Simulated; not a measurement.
# CdAu, PBE: a self-consistent calculation at fixed positions

Program: an electronic-structure code (development build), plane waves with its own PAW datasets. The cell is a known structure type with other elements put in, then strained and with its atoms displaced. It was generated, and needn't be a real material.

## Input

Lengths are in Å, energies in eV and positions fractional. Keys for the starting density, mixing and convergence are left out.

```yaml
crystal:
  lattice:
    - [3.519372, -0.004944, 0.005467]
    - [-0.004944, 3.472614, 0.000227]
    - [0.005467, 0.000227, 3.480771]
  atoms:
    - { symbol: Cd, position: [0.532739, 0.464593, 0.511912] }
    - { symbol: Au, position: [0.935706, 0.969624, 0.032878] }
kpoints:
  mp_grid: { grid: [5, 5, 5], shift: [0.0, 0.0, 0.5] }
magnetization:
  spin_polarized: false
scf:
  occupations: { method: fermi_dirac }
  lower_state_search: "off"
hamiltonian:
  pseudopotentials: { kind: paw }
  xc: pbe
basis:
  ecutwfc: 420
```

## Result

- Free energy: -21403.9542 eV per cell, -10701.9771 eV per atom (its zero depends on the PAW datasets)
- Energy extrapolated to zero smearing: -21403.9401 eV per cell
- Valence electrons: 39
- k-points at the start of the run: 63
- Spin: not polarised

Electrons near each atom are the smooth valence density's integral over a sphere (radii in Å: Cd 1.40, Au 1.40). The spheres may overlap, only waves up to 11 Å⁻¹ are summed, and the values aren't ionic charges.

| Atom | Electrons |
|---|---|
| Cd 1 | 18.68 |
| Au 2 | 17.74 |

Long-wave Fourier components of the smooth valence density, as its integral over the cell times exp(-iG·r), in electrons:

| h k l | d, Å | Re | Im |
|---|---|---|---|
| 1 0 0 | 3.519 | -2.28 | 8.27 |
| 0 0 1 | 3.481 | -1.77 | -1.61 |
| 0 1 0 | 3.473 | -1.40 | -0.74 |
| 1 0 1 | 2.479 | 20.5 | -1.32 |
| 1 -1 0 | 2.475 | 19.9 | -2.77 |
| 1 0 -1 | 2.471 | 19.2 | 3.97 |
| 1 1 0 | 2.468 | 19.4 | 5.54 |
| 0 1 1 | 2.458 | 20.8 | 1.54 |
| 0 1 -1 | 2.458 | 19.7 | 7.04 |
| 1 -1 1 | 2.019 | -1.05 | 4.57 |
| 1 1 1 | 2.016 | -2.73 | 3.25 |
| 1 -1 -1 | 2.015 | -2.25 | 6.16 |
| 1 1 -1 | 2.011 | -4.34 | 4.27 |
| 2 0 0 | 1.760 | 11.0 | 0.91 |

This state isn't known to be the ground state.
